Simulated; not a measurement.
# SmTaPt4, PBE: a self-consistent calculation at fixed positions

Program: an electronic-structure code (development build), plane waves with its own PAW datasets. The cell is a crystal's, with a point defect. It was generated, and needn't be a real material.

## Input

Lengths are in Å, energies in eV and positions fractional. Keys for the starting density, mixing and convergence are left out.

```yaml
crystal:
  lattice:
    - [-0.017264, 5.058593, 0.01427]
    - [4.451874, -2.544455, -0.02142]
    - [0.016129, -0.014147, -4.979515]
  atoms:
    - { symbol: Sm, position: [0.274166, 0.082887, 0.746046] }
    - { symbol: Ta, position: [0.791136, 0.023439, 0.207277] }
    - { symbol: Pt, position: [0.953859, 0.335552, 0.771061] }
    - { symbol: Pt, position: [0.166062, 0.676737, 0.220767] }
    - { symbol: Pt, position: [0.463295, 0.309627, 0.22165] }
    - { symbol: Pt, position: [0.559777, 0.696979, 0.695956] }
kpoints:
  mp_grid: { grid: [4, 4, 4], shift: [0.0, 0.0, 0.0] }
magnetization:
  spin_polarized: false
scf:
  occupations: { method: fermi_dirac }
  lower_state_search: "off"
hamiltonian:
  pseudopotentials: { kind: paw }
  xc: pbe
basis:
  ecutwfc: 420
```

## Result

- Free energy: -68267.4422 eV per cell, -11377.9070 eV per atom (its zero depends on the PAW datasets)
- Energy extrapolated to zero smearing: -68267.0490 eV per cell
- Valence electrons: 101
- k-points at the start of the run: 36
- Spin: not polarised

Electrons near each atom are the smooth valence density's integral over a sphere (radii in Å: Sm 1.40, Ta 1.40, Pt 1.40). The spheres may overlap, only waves up to 11 Å⁻¹ are summed, and the values aren't ionic charges.

| Atom | Electrons |
|---|---|
| Sm 1 | 14.08 |
| Ta 2 | 11.01 |
| Pt 3 | 17.13 |
| Pt 4 | 16.94 |
| Pt 5 | 17.04 |
| Pt 6 | 16.99 |

Long-wave Fourier components of the smooth valence density, as its integral over the cell times exp(-iG·r), in electrons:

| h k l | d, Å | Re | Im |
|---|---|---|---|
| 0 0 1 | 4.979 | 4.67 | 2.43 |
| 0 1 0 | 4.443 | -4.06 | -6.45 |
| 1 -1 0 | 4.409 | -2.05 | 5.93 |
| 1 0 0 | 4.383 | -5.67 | -8.86 |
| 0 1 1 | 3.326 | 3.29 | -4.14 |
| 1 -1 -1 | 3.314 | 6.46 | -8.03 |
| 0 1 -1 | 3.305 | -2.35 | -6.39 |
| 1 0 -1 | 3.293 | 8.78 | -4.38 |
| 1 -1 1 | 3.288 | -15.5 | 4.66 |
| 1 0 1 | 3.287 | 0.65 | 1.84 |
| 1 -2 0 | 2.564 | 16.7 | -0.10 |
| 1 1 0 | 2.549 | 1.16 | -2.27 |
| 2 -1 0 | 2.529 | -39.5 | 13.6 |
| 0 0 2 | 2.490 | -43.2 | -12.4 |

This state isn't known to be the ground state.
